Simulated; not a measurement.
# PNi5, r2SCAN0: a self-consistent calculation at fixed positions

Program: an electronic-structure code (development build), plane waves with its own PAW datasets. The cell is a known structure type with other elements put in, at an estimated volume. It was generated, and needn't be a real material.

## Input

Lengths are in Å, energies in eV and positions fractional. Keys for the starting density, mixing and convergence are left out.

```yaml
crystal:
  lattice:
    - [2.361317, 4.089918, 0.0]
    - [-2.361317, 4.089918, 0.0]
    - [0.0, 0.0, 3.791651]
  atoms:
    - { symbol: P, position: [0.0, 0.0, 0.0] }
    - { symbol: Ni, position: [0.5, 0.5, 0.5] }
    - { symbol: Ni, position: [0.5, 0.0, 0.5] }
    - { symbol: Ni, position: [0.0, 0.5, 0.5] }
    - { symbol: Ni, position: [0.3333, 0.3334, 0.0] }
    - { symbol: Ni, position: [0.6666, 0.6667, 0.0] }
kpoints:
  mp_grid: { grid: [3, 3, 3], shift: [0, 0, 0] }
magnetization:
  spin_polarized: false
scf:
  occupations: { method: fermi_dirac }
hamiltonian:
  pseudopotentials: { kind: paw }
  xc: r2scan0
basis:
  ecutwfc: 500
```

## Result

The hybrid ran on the mesh above. Its free energy and density were then corrected to a 5×5×5 mesh, by adding the change that an r2SCAN run showed between the two meshes.

- Free energy: -29965.3765 eV per cell, -4994.2294 eV per atom (its zero depends on the PAW datasets)
- Valence electrons: 95
- k-points at the start of the run: 8
- Spin: not polarised

Electrons near each atom are the smooth valence density's integral over a sphere (radii in Å: P 1.39, Ni 1.38). The spheres may overlap, only waves up to 11 Å⁻¹ are summed, and the values aren't ionic charges.

| Atom | Electrons |
|---|---|
| P 1 | 4.00 |
| Ni 2 | 17.97 |
| Ni 3 | 17.98 |
| Ni 4 | 17.98 |
| Ni 5 | 17.99 |
| Ni 6 | 17.99 |

Long-wave Fourier components of the smooth valence density, as its integral over the cell times exp(-iG·r), in electrons:

| h k l | d, Å | Re | Im |
|---|---|---|---|
| 0 1 0 | 4.090 | -28.0 | 0.00 |
| 1 0 0 | 4.090 | -28.0 | 0.00 |
| 1 1 0 | 4.090 | -28.0 | 0.00 |
| 0 0 1 | 3.792 | -12.5 | 0.00 |
| 0 1 1 | 2.781 | 1.33 | 0.00 |
| 0 1 -1 | 2.781 | 1.33 | 0.00 |
| 1 0 1 | 2.781 | 1.33 | 0.00 |
| 1 0 -1 | 2.781 | 1.33 | 0.00 |
| 1 1 1 | 2.781 | 1.34 | 0.00 |
| 1 1 -1 | 2.781 | 1.34 | 0.00 |
| 1 -1 0 | 2.361 | 12.6 | 0.02 |
| 1 2 0 | 2.361 | 12.6 | -0.01 |
| 2 1 0 | 2.361 | 12.6 | 0.01 |
| 0 2 0 | 2.045 | 21.7 | 0.01 |

This state isn't known to be the ground state.
